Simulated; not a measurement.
# TlS2Co2, a composed functional: a self-consistent calculation at fixed positions

Program: an electronic-structure code (development build), plane waves with its own PAW datasets. The cell is a known structure type with other elements put in, at an estimated volume. It was generated, and needn't be a real material.

## Input

Lengths are in Å, energies in eV and positions fractional. Keys for the starting density, mixing and convergence are left out.

```yaml
crystal:
  lattice:
    - [0.0, 3.745865, 0.0]
    - [3.745865, 0.0, 0.0]
    - [1.872933, 1.872933, -6.570027]
  atoms:
    - { symbol: Tl, position: [0.0, 0.0, 0.0] }
    - { symbol: S, position: [0.3537, 0.3537, 0.2926] }
    - { symbol: S, position: [0.6463, 0.6463, 0.7074] }
    - { symbol: Co, position: [0.75, 0.25, 0.5] }
    - { symbol: Co, position: [0.25, 0.75, 0.5] }
kpoints:
  mp_grid: { grid: [5, 5, 3], shift: [0.5, 0.5, 0.0] }
magnetization:
  spin_polarized: false
scf:
  occupations: { method: fermi_dirac }
  lower_state_search: "off"
hamiltonian:
  pseudopotentials: { kind: paw }
  xc: { exchange: r2scan, correlation: pbe }
basis:
  ecutwfc: 500
```

## Result

- Free energy: -23531.3227 eV per cell, -4706.2645 eV per atom (its zero depends on the PAW datasets)
- Energy extrapolated to zero smearing: -23531.1964 eV per cell
- Valence electrons: 59
- k-points at the start of the run: 24
- Spin: not polarised

Electrons near each atom are the smooth valence density's integral over a sphere (radii in Å: Tl 1.40, S 1.32, Co 1.39). The spheres may overlap, only waves up to 11 Å⁻¹ are summed, and the values aren't ionic charges.

| Atom | Electrons |
|---|---|
| Tl 1 | 11.17 |
| S 2 | 5.46 |
| S 3 | 5.46 |
| Co 4 | 16.90 |
| Co 5 | 16.90 |

Long-wave Fourier components of the smooth valence density, as its integral over the cell times exp(-iG·r), in electrons:

| h k l | d, Å | Re | Im |
|---|---|---|---|
| 0 0 1 | 6.570 | -23.2 | 0.00 |
| 0 1 1 | 3.602 | 4.07 | 0.00 |
| 1 0 1 | 3.602 | 4.07 | 0.00 |
| 0 1 0 | 3.602 | 4.07 | 0.00 |
| 1 0 0 | 3.602 | 4.07 | 0.00 |
| 0 0 2 | 3.285 | 28.7 | 0.00 |
| 0 1 2 | 2.847 | 10.9 | 0.00 |
| 0 1 -1 | 2.847 | 10.9 | 0.00 |
| 1 0 2 | 2.847 | 10.9 | 0.00 |
| 1 0 -1 | 2.847 | 10.9 | 0.00 |
| 1 1 1 | 2.649 | -13.4 | 0.00 |
| 1 -1 0 | 2.649 | -13.4 | 0.00 |
| 1 1 0 | 2.457 | 27.0 | 0.00 |
| 1 1 2 | 2.457 | 27.0 | 0.00 |

This state isn't known to be the ground state.
